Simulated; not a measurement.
# Ba2O6Ce2, PBE: a self-consistent calculation at fixed positions

Program: an electronic-structure code (development build), plane waves with its own PAW datasets. The cell is strained, with displaced atoms. It was generated, and needn't be a real material.

## Input

Lengths are in Å, energies in eV and positions fractional. Keys for the starting density, mixing and convergence are left out.

```yaml
crystal:
  lattice:
    - [6.158215, -0.001407, 0.00198]
    - [3.067643, 5.336237, -0.000344]
    - [3.070076, 1.773075, 5.034118]
  atoms:
    - { symbol: Ba, position: [0.254162, 0.238263, 0.248423] }
    - { symbol: Ba, position: [0.756955, 0.75061, 0.738173] }
    - { symbol: O, position: [0.816439, 0.703577, 0.244106] }
    - { symbol: O, position: [0.257746, 0.795148, 0.691043] }
    - { symbol: O, position: [0.702916, 0.255402, 0.805416] }
    - { symbol: O, position: [0.190874, 0.30667, 0.751278] }
    - { symbol: O, position: [0.737258, 0.20181, 0.298329] }
    - { symbol: O, position: [0.301564, 0.749725, 0.188712] }
    - { symbol: Ce, position: [0.999115, 0.999171, 0.008787], spin: 1.0 }
    - { symbol: Ce, position: [0.497268, 0.498692, 0.503169], spin: 1.0 }
kpoints:
  mp_grid: { grid: [4, 4, 4], shift: [0.0, 0.0, 0.0] }
magnetization:
  spin_polarized: true
scf:
  occupations: { method: methfessel_paxton, width: 0.0322 }
hamiltonian:
  pseudopotentials: { kind: paw }
  xc: pbe
total_charge: 2
basis:
  ecutwfc: 420
```

## Result

- Free energy: -28489.6816 eV per cell, -2848.9682 eV per atom (its zero depends on the PAW datasets)
- Energy extrapolated to zero smearing: -28489.6816 eV per cell
- Valence electrons: 78
- k-points at the start of the run: 36
- Spin: collinear
- Total spin moment of the cell: about 1.9 μB

Electrons near each atom are the smooth valence density's integral over a sphere (radii in Å: Ba 1.40, O 0.95, Ce 1.40). The spheres may overlap, only waves up to 11 Å⁻¹ are summed, and the values aren't ionic charges. The spin moments are the program's own, from other spheres that don't overlap.

| Atom | Electrons | Spin moment, μB |
|---|---|---|
| Ba 1 | 7.28 | 0.00 |
| Ba 2 | 7.28 | 0.00 |
| O 3 | 5.58 | 0.27 |
| O 4 | 5.57 | 0.24 |
| O 5 | 5.56 | 0.28 |
| O 6 | 5.58 | 0.26 |
| O 7 | 5.59 | 0.23 |
| O 8 | 5.58 | 0.26 |
| Ce 9 | 9.66 | 0.15 |
| Ce 10 | 9.54 | 0.14 |

Long-wave Fourier components of the smooth valence density, as its integral over the cell times exp(-iG·r), in electrons:

| h k l | d, Å | Re | Im |
|---|---|---|---|
| 1 0 0 | 5.034 | 0.29 | -0.16 |
| 0 1 0 | 5.034 | -0.01 | 0.14 |
| 0 0 1 | 5.034 | 0.15 | -0.34 |
| 1 1 1 | 5.023 | 1.40 | -0.43 |
| 1 0 1 | 4.360 | 12.5 | -0.09 |
| 1 1 0 | 4.356 | 12.6 | 0.81 |
| 0 1 1 | 4.356 | 12.3 | -1.96 |
| 1 -1 0 | 3.084 | 5.98 | -0.46 |
| 0 1 -1 | 3.084 | 6.75 | 0.92 |
| 1 0 -1 | 3.083 | 7.02 | 0.16 |
| 2 1 1 | 3.079 | 8.62 | 1.42 |
| 1 1 2 | 3.079 | 8.84 | -1.05 |
| 1 2 1 | 3.078 | 8.25 | 0.22 |
| 1 -1 1 | 2.631 | -1.50 | -0.10 |

This state isn't known to be the ground state. An open f shell has many self-consistent states, and a run often ends in a higher one.
